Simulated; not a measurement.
# In2Ni3Se2, a composed functional: a self-consistent calculation at fixed positions

Program: an electronic-structure code (development build), plane waves with its own PAW datasets. The cell is a known structure type with other elements put in, at an estimated volume. It was generated, and needn't be a real material.

## Input

Lengths are in Å, energies in eV and positions fractional. Keys for the starting density, mixing and convergence are left out.

```yaml
crystal:
  lattice:
    - [0.0, -3.09009, 4.438434]
    - [2.61739, -1.642524, -4.438434]
    - [2.969914, 1.642524, 4.438434]
  atoms:
    - { symbol: In, position: [0.0, 0.0, 0.0] }
    - { symbol: Ni, position: [0.0, 0.5, 0.5] }
    - { symbol: Ni, position: [0.5, 0.0, 0.5] }
    - { symbol: Ni, position: [0.0, 0.0, 0.5] }
    - { symbol: Se, position: [0.721, 0.279, 0.837] }
    - { symbol: Se, position: [0.279, 0.721, 0.163] }
    - { symbol: In, position: [0.5, 0.5, 0.5] }
kpoints:
  mp_grid: { grid: [4, 4, 4], shift: [0.0, 0.0, 0.5] }
magnetization:
  spin_polarized: false
scf:
  occupations: { method: fermi_dirac }
  lower_state_search: "off"
hamiltonian:
  pseudopotentials: { kind: paw }
  xc: { exchange: { rpw86: 0.44, pbe: 0.56 }, correlation: lyp }
basis:
  ecutwfc: 420
```

## Result

- Free energy: -39755.8682 eV per cell, -5679.4097 eV per atom (its zero depends on the PAW datasets)
- Energy extrapolated to zero smearing: -39755.8226 eV per cell
- Valence electrons: 112
- k-points at the start of the run: 10
- Spin: not polarised

Electrons near each atom are the smooth valence density's integral over a sphere (radii in Å: In 1.40, Ni 1.38, Se 1.40). The spheres may overlap, only waves up to 11 Å⁻¹ are summed, and the values aren't ionic charges.

| Atom | Electrons |
|---|---|
| In 1 | 11.45 |
| Ni 2 | 18.09 |
| Ni 3 | 18.09 |
| Ni 4 | 18.09 |
| Se 5 | 15.47 |
| Se 6 | 15.47 |
| In 7 | 11.53 |

Long-wave Fourier components of the smooth valence density, as its integral over the cell times exp(-iG·r), in electrons:

| h k l | d, Å | Re | Im |
|---|---|---|---|
| 0 0 1 | 4.633 | -33.7 | 0.00 |
| 0 1 0 | 4.438 | 10.9 | 0.00 |
| 1 0 0 | 4.438 | 10.9 | 0.00 |
| 1 -1 1 | 4.438 | 10.9 | 0.00 |
| 0 1 -1 | 3.884 | -20.2 | 0.00 |
| 1 0 1 | 3.884 | -20.2 | 0.00 |
| 1 -1 0 | 3.884 | -20.2 | 0.00 |
| 1 0 -1 | 2.791 | 16.4 | 0.00 |
| 1 -1 2 | 2.791 | 16.4 | 0.00 |
| 0 1 1 | 2.791 | 16.4 | 0.00 |
| 1 1 0 | 2.704 | 21.0 | 0.00 |
| 1 -2 1 | 2.704 | 21.0 | 0.00 |
| 2 -1 1 | 2.704 | 21.0 | 0.00 |
| 0 1 -2 | 2.391 | -2.72 | 0.00 |

This state isn't known to be the ground state.
